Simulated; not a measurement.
# Cl6Rb2V2, PBE: a self-consistent calculation at fixed positions

Program: an electronic-structure code (development build), plane waves with its own PAW datasets. The cell is a known structure type with other elements put in, at an estimated volume. It was generated, and needn't be a real material.

## Input

Lengths are in Å, energies in eV and positions fractional. Keys for the starting density, mixing and convergence are left out.

```yaml
crystal:
  lattice:
    - [3.598564, 6.232891, 0.0]
    - [-3.598564, 6.232891, 0.0]
    - [0.0, 0.0, 5.997439]
  atoms:
    - { symbol: Cl, position: [0.159, 0.159, 0.25] }
    - { symbol: Cl, position: [0.841, 0.318, 0.75] }
    - { symbol: Cl, position: [0.682, 0.159, 0.25] }
    - { symbol: Cl, position: [0.841, 0.841, 0.75] }
    - { symbol: Cl, position: [0.159, 0.682, 0.25] }
    - { symbol: Cl, position: [0.318, 0.841, 0.75] }
    - { symbol: Rb, position: [0.3333, 0.3334, 0.75] }
    - { symbol: Rb, position: [0.6666, 0.6667, 0.25] }
    - { symbol: V, position: [0.0, 0.0, 0.0] }
    - { symbol: V, position: [0.0, 0.0, 0.5] }
kpoints:
  mp_grid: { grid: [3, 3, 3], shift: [0.0, 0.0, 0.0] }
magnetization:
  spin_polarized: false
scf:
  occupations: { method: cold, width: 0.0509 }
  lower_state_search: "off"
hamiltonian:
  pseudopotentials: { kind: paw }
  xc: pbe
total_charge: 2
basis:
  ecutwfc: 420
```

## Result

- Free energy: -18860.2213 eV per cell, -1886.0221 eV per atom (its zero depends on the PAW datasets)
- Energy extrapolated to zero smearing: -18860.2077 eV per cell
- Valence electrons: 84
- k-points at the start of the run: 8
- Spin: not polarised

Electrons near each atom are the smooth valence density's integral over a sphere (radii in Å: Cl 1.28, Rb 1.40, V 1.40). The spheres may overlap, only waves up to 11 Å⁻¹ are summed, and the values aren't ionic charges.

| Atom | Electrons |
|---|---|
| Cl 1 | 6.14 |
| Cl 2 | 6.14 |
| Cl 3 | 6.14 |
| Cl 4 | 6.14 |
| Cl 5 | 6.14 |
| Cl 6 | 6.14 |
| Rb 7 | 7.40 |
| Rb 8 | 7.40 |
| V 9 | 11.81 |
| V 10 | 11.81 |

Long-wave Fourier components of the smooth valence density, as its integral over the cell times exp(-iG·r), in electrons:

| h k l | d, Å | Re | Im |
|---|---|---|---|
| 0 1 0 | 6.233 | 23.4 | 0.00 |
| 1 0 0 | 6.233 | 23.4 | 0.00 |
| 1 1 0 | 6.233 | 23.4 | 0.00 |
| 0 1 1 | 4.322 | 2.57 | 0.00 |
| 0 1 -1 | 4.322 | -2.57 | 0.00 |
| 1 0 1 | 4.322 | 2.57 | 0.00 |
| 1 0 -1 | 4.322 | -2.57 | 0.00 |
| 1 1 1 | 4.322 | -2.57 | 0.00 |
| 1 1 -1 | 4.322 | 2.57 | 0.00 |
| 1 -1 0 | 3.599 | 20.1 | 0.01 |
| 1 2 0 | 3.599 | 20.1 | 0.00 |
| 2 1 0 | 3.599 | 20.1 | 0.00 |
| 0 2 0 | 3.116 | 1.69 | 0.00 |
| 2 0 0 | 3.116 | 1.69 | 0.00 |

This state isn't known to be the ground state.
